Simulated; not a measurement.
# S8Pd2P2Mn2, PBE: a self-consistent calculation at fixed positions

Program: an electronic-structure code (development build), plane waves with its own PAW datasets. The cell is a known structure type with other elements put in, then strained and with its atoms displaced. It was generated, and needn't be a real material.

## Input

Lengths are in Å, energies in eV and positions fractional. Keys for the starting density, mixing and convergence are left out.

```yaml
crystal:
  lattice:
    - [-0.050827, 6.941405, 0.063406]
    - [7.183677, -0.050827, -0.00468]
    - [3.570341, 3.392226, -5.867788]
  atoms:
    - { symbol: S, position: [0.292773, 0.47007, 0.745088] }
    - { symbol: S, position: [0.479474, 0.9694, 0.754684] }
    - { symbol: S, position: [0.961526, 0.821525, 0.750261] }
    - { symbol: S, position: [0.771697, 0.284016, 0.736968] }
    - { symbol: S, position: [0.207443, 0.726435, 0.277187] }
    - { symbol: S, position: [0.990654, 0.166787, 0.283307] }
    - { symbol: S, position: [0.518526, 0.001045, 0.309747] }
    - { symbol: S, position: [0.722946, 0.550136, 0.279167] }
    - { symbol: Pd, position: [0.9829, 0.517894, 0.01131] }
    - { symbol: Pd, position: [0.483122, 0.989142, 0.015498] }
    - { symbol: P, position: [0.257324, 0.725509, 0.500563] }
    - { symbol: P, position: [0.736457, 0.224203, 0.526881] }
    - { symbol: Mn, position: [0.225574, 0.258474, 0.501009] }
    - { symbol: Mn, position: [0.758948, 0.789304, 0.455926] }
kpoints:
  mp_grid: { grid: [3, 3, 3], shift: [0.0, 0.0, 0.5] }
magnetization:
  spin_polarized: false
scf:
  occupations: { method: fermi_dirac }
  lower_state_search: "off"
hamiltonian:
  pseudopotentials: { kind: paw }
  xc: pbe
basis:
  ecutwfc: 420
```

## Result

- Free energy: -30464.5621 eV per cell, -2176.0402 eV per atom (its zero depends on the PAW datasets)
- Energy extrapolated to zero smearing: -30464.2058 eV per cell
- Valence electrons: 124
- k-points at the start of the run: 14
- Spin: not polarised

Electrons near each atom are the smooth valence density's integral over a sphere (radii in Å: S 1.32, Pd 1.40, P 1.39, Mn 1.40). The spheres may overlap, only waves up to 11 Å⁻¹ are summed, and the values aren't ionic charges.

| Atom | Electrons |
|---|---|
| S 1 | 5.44 |
| S 2 | 5.83 |
| S 3 | 5.27 |
| S 4 | 5.65 |
| S 5 | 5.93 |
| S 6 | 5.37 |
| S 7 | 5.47 |
| S 8 | 5.43 |
| Pd 9 | 17.64 |
| Pd 10 | 18.07 |
| P 11 | 5.56 |
| P 12 | 5.58 |
| Mn 13 | 13.73 |
| Mn 14 | 13.94 |

Long-wave Fourier components of the smooth valence density, as its integral over the cell times exp(-iG·r), in electrons:

| h k l | d, Å | Re | Im |
|---|---|---|---|
| 0 1 1 | 6.138 | 3.48 | 2.20 |
| 0 1 0 | 6.132 | 5.75 | 4.32 |
| 1 0 0 | 6.029 | 2.14 | 1.84 |
| 1 0 1 | 5.934 | 1.69 | -1.36 |
| 0 0 1 | 5.896 | -6.84 | -4.97 |
| 1 -1 0 | 5.027 | -20.1 | 2.59 |
| 1 1 1 | 4.956 | -22.5 | 0.88 |
| 1 -1 -1 | 3.852 | -42.9 | -8.03 |
| 1 1 0 | 3.817 | -42.6 | 0.94 |
| 1 -1 1 | 3.800 | -42.9 | -9.83 |
| 1 1 2 | 3.771 | -45.7 | -3.53 |
| 0 2 1 | 3.592 | 39.9 | -4.99 |
| 2 0 1 | 3.470 | 43.6 | 8.71 |
| 0 1 2 | 3.450 | -6.76 | 2.05 |

This state isn't known to be the ground state.
